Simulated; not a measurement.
# Rb2Ag2K4, r2SCAN: a self-consistent calculation at fixed positions

Program: an electronic-structure code (development build), plane waves with its own PAW datasets. The cell is a known structure type with other elements put in, at an estimated volume. It was generated, and needn't be a real material.

## Input

Lengths are in Å, energies in eV and positions fractional. Keys for the starting density, mixing and convergence are left out.

```yaml
crystal:
  lattice:
    - [5.516724, 4.377855, 0.0]
    - [5.516724, -4.377855, 0.0]
    - [0.0, 0.0, -6.6138]
  atoms:
    - { symbol: Rb, position: [0.2302, 0.7698, 0.75] }
    - { symbol: Rb, position: [0.7698, 0.2302, 0.25] }
    - { symbol: Ag, position: [0.496, 0.496, 0.0] }
    - { symbol: Ag, position: [0.504, 0.504, 0.5] }
    - { symbol: K, position: [0.678, 0.976, 0.737] }
    - { symbol: K, position: [0.322, 0.024, 0.237] }
    - { symbol: K, position: [0.976, 0.678, 0.263] }
    - { symbol: K, position: [0.024, 0.322, 0.763] }
kpoints:
  mp_grid: { grid: [3, 3, 3], shift: [0.5, 0.5, 0.5] }
magnetization:
  spin_polarized: false
scf:
  occupations: { method: fermi_dirac, width: 0.118 }
  lower_state_search: "off"
hamiltonian:
  pseudopotentials: { kind: paw }
  xc: r2scan
basis:
  ecutwfc: 500
```

## Result

- Free energy: -27930.4655 eV per cell, -3491.3082 eV per atom (its zero depends on the PAW datasets)
- Energy extrapolated to zero smearing: -27930.4002 eV per cell
- Valence electrons: 92
- k-points at the start of the run: 8
- Spin: not polarised

Electrons near each atom are the smooth valence density's integral over a sphere (radii in Å: Rb 1.40, Ag 1.40, K 1.40). The spheres may overlap, only waves up to 11 Å⁻¹ are summed, and the values aren't ionic charges.

| Atom | Electrons |
|---|---|
| Rb 1 | 7.54 |
| Rb 2 | 7.54 |
| Ag 3 | 18.00 |
| Ag 4 | 18.00 |
| K 5 | 7.83 |
| K 6 | 7.83 |
| K 7 | 7.83 |
| K 8 | 7.83 |

Long-wave Fourier components of the smooth valence density, as its integral over the cell times exp(-iG·r), in electrons:

| h k l | d, Å | Re | Im |
|---|---|---|---|
| 1 0 0 | 6.859 | -24.8 | 0.00 |
| 0 1 0 | 6.859 | -24.8 | 0.00 |
| 1 1 0 | 5.517 | 30.8 | 0.00 |
| 0 1 1 | 4.761 | -2.19 | -1.95 |
| 0 1 -1 | 4.761 | 2.19 | -1.95 |
| 1 0 1 | 4.761 | 2.19 | -1.95 |
| 1 0 -1 | 4.761 | -2.19 | -1.95 |
| 1 -1 0 | 4.378 | 12.5 | 0.00 |
| 1 1 1 | 4.236 | 0.00 | -0.12 |
| 1 1 -1 | 4.236 | 0.00 | -0.12 |
| 1 -1 1 | 3.651 | -19.5 | 0.00 |
| 1 -1 -1 | 3.651 | 19.5 | 0.00 |
| 2 0 0 | 3.429 | 22.0 | 0.00 |
| 0 2 0 | 3.429 | 22.0 | 0.00 |

This state isn't known to be the ground state.
